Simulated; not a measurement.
# H3, a composed functional: a self-consistent calculation at fixed positions

Program: an electronic-structure code (development build), plane waves with its own PAW datasets. The cell is a known structure type with other elements put in, at an estimated volume, with no exact symmetry. It was generated, and needn't be a real material.

## Input

Lengths are in Å, energies in eV and positions fractional. Keys for the starting density, mixing and convergence are left out.

```yaml
crystal:
  lattice:
    - [2.58451248, -0.04491558, 0.02184298]
    - [-1.33115377, 2.38429909, 0.02210317]
    - [0.02905298, 0.05071914, 3.59822832]
  atoms:
    - { symbol: H, position: [0.232032, 0.009935, 0.309841] }
    - { symbol: H, position: [0.977203, 0.217359, 0.67923] }
    - { symbol: H, position: [0.714061, 0.733784, 0.008089] }
kpoints:
  mp_grid: { grid: [5, 5, 3], shift: [0, 0, 0] }
magnetization:
  spin_polarized: false
scf:
  occupations: { method: fermi_dirac, width: 0.1485 }
hamiltonian:
  pseudopotentials: { kind: paw }
  xc:
    exchange: hjs_pbesol
    correlation: pbesol
    exx: { coeff: 0.26, omega: 0.261 }
basis:
  ecutwfc: 420
```

## Result

The hybrid ran on the mesh above. Its free energy and density were then corrected to a 8×7×5 mesh, by adding the change that a PBEsol run showed between the two meshes.

- Free energy: -42.7747 eV per cell, -14.2582 eV per atom (its zero depends on the PAW datasets)
- Valence electrons: 3
- k-points at the start of the run: 38
- Spin: not polarised

Electrons near each atom are the smooth valence density's integral over a sphere (radii in Å: H 0.66). The spheres may overlap, only waves up to 11 Å⁻¹ are summed, and the values aren't ionic charges.

| Atom | Electrons |
|---|---|
| H 1 | 0.42 |
| H 2 | 0.42 |
| H 3 | 0.43 |

Long-wave Fourier components of the smooth valence density, as its integral over the cell times exp(-iG·r), in electrons:

| h k l | d, Å | Re | Im |
|---|---|---|---|
| 0 0 1 | 3.597 | 0.12 | -0.04 |
| 0 1 0 | 2.360 | 0.53 | 0.00 |
| 1 -1 0 | 2.299 | 0.56 | 0.06 |
| 1 0 0 | 2.234 | 0.41 | 0.07 |
| 0 1 1 | 2.000 | 0.12 | 0.25 |
| 0 1 -1 | 1.948 | -0.37 | 0.58 |
| 1 -1 1 | 1.939 | -0.28 | -0.03 |
| 1 -1 -1 | 1.936 | 0.72 | 0.06 |
| 1 0 1 | 1.922 | -0.44 | 0.55 |
| 1 0 -1 | 1.874 | 0.10 | 0.16 |
| 0 0 2 | 1.798 | -0.08 | -0.05 |
| 0 1 2 | 1.450 | -0.21 | 0.29 |
| 1 0 2 | 1.421 | -0.01 | 0.12 |
| 1 -1 2 | 1.418 | 0.28 | 0.02 |

This state isn't known to be the ground state.
